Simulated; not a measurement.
# Hf2Fe4, PBE with spin-orbit coupling: a self-consistent calculation at fixed positions

Program: an electronic-structure code (development build), plane waves with its own PAW datasets. The cell is a known structure type with other elements put in, at an estimated volume. It was generated, and needn't be a real material.

## Input

Lengths are in Å, energies in eV and positions fractional. Keys for the starting density, mixing and convergence are left out.

```yaml
crystal:
  lattice:
    - [0.0, 3.61289, 3.61289]
    - [3.61289, 0.0, 3.61289]
    - [3.61289, 3.61289, 0.0]
  atoms:
    - { symbol: Hf, position: [0.0, 0.0, 0.0] }
    - { symbol: Hf, position: [0.25, 0.25, 0.25] }
    - { symbol: Fe, position: [0.625, 0.625, 0.625], spin: 4, spin_axis: [0.13922, 0.98432, -0.10831] }
    - { symbol: Fe, position: [0.125, 0.625, 0.625], spin: 4, spin_axis: [0.13922, 0.98432, -0.10831] }
    - { symbol: Fe, position: [0.625, 0.625, 0.125], spin: 4, spin_axis: [0.13922, 0.98432, -0.10831] }
    - { symbol: Fe, position: [0.625, 0.125, 0.625], spin: 4, spin_axis: [0.13922, 0.98432, -0.10831] }
kpoints:
  mp_grid: { grid: [4, 4, 4], shift: [0.0, 0.0, 0.0] }
magnetization:
  noncollinear: true
  spin_orbit: true
scf:
  occupations: { method: fermi_dirac, width: 0.1397 }
hamiltonian:
  pseudopotentials: { kind: paw_fr }
  xc: pbe
basis:
  ecutwfc: 420
```

## Result

- Free energy: -49404.5449 eV per cell, -8234.0908 eV per atom (its zero depends on the PAW datasets)
- Energy extrapolated to zero smearing: -49404.3930 eV per cell
- Valence electrons: 116
- k-points at the start of the run: 36
- Spin: spinor wavefunctions
- Total spin moment of the cell: about (0.9, 6.7, -0.7) μB

Electrons near each atom are the smooth valence density's integral over a sphere (radii in Å: Hf 1.40, Fe 1.40). The spheres may overlap, only waves up to 11 Å⁻¹ are summed, and the values aren't ionic charges. The spin moments are the program's own, under a smooth weight round each atom that overlaps its neighbours', so an atom can show some of a neighbour's spin and they needn't add up to the total.

| Atom | Electrons | Spin moment (x, y, z), μB |
|---|---|---|
| Hf 1 | 23.92 | -0.05, -0.33, 0.04 |
| Hf 2 | 23.92 | -0.05, -0.33, 0.04 |
| Fe 3 | 15.76 | 0.27, 1.97, -0.22 |
| Fe 4 | 15.76 | 0.28, 1.97, -0.22 |
| Fe 5 | 15.76 | 0.27, 1.97, -0.21 |
| Fe 6 | 15.76 | 0.28, 1.97, -0.21 |

Long-wave Fourier components of the smooth valence density, as its integral over the cell times exp(-iG·r), in electrons:

| h k l | d, Å | Re | Im |
|---|---|---|---|
| 0 0 1 | 4.172 | 1.86 | -1.86 |
| 0 1 0 | 4.172 | 1.86 | -1.86 |
| 1 0 0 | 4.172 | 1.86 | -1.86 |
| 1 1 1 | 4.172 | 1.86 | 1.86 |
| 0 1 -1 | 2.555 | 30.8 | 0.00 |
| 1 0 -1 | 2.555 | 30.8 | 0.00 |
| 1 1 2 | 2.555 | 30.8 | 0.00 |
| 1 2 1 | 2.555 | 30.8 | 0.00 |
| 1 -1 0 | 2.555 | 30.8 | 0.00 |
| 2 1 1 | 2.555 | 30.8 | 0.00 |
| 0 1 2 | 2.179 | 26.1 | 26.1 |
| 0 2 1 | 2.179 | 26.1 | 26.1 |
| 1 0 2 | 2.179 | 26.1 | 26.1 |
| 1 1 -1 | 2.179 | 26.1 | -26.1 |

This state isn't known to be the ground state.
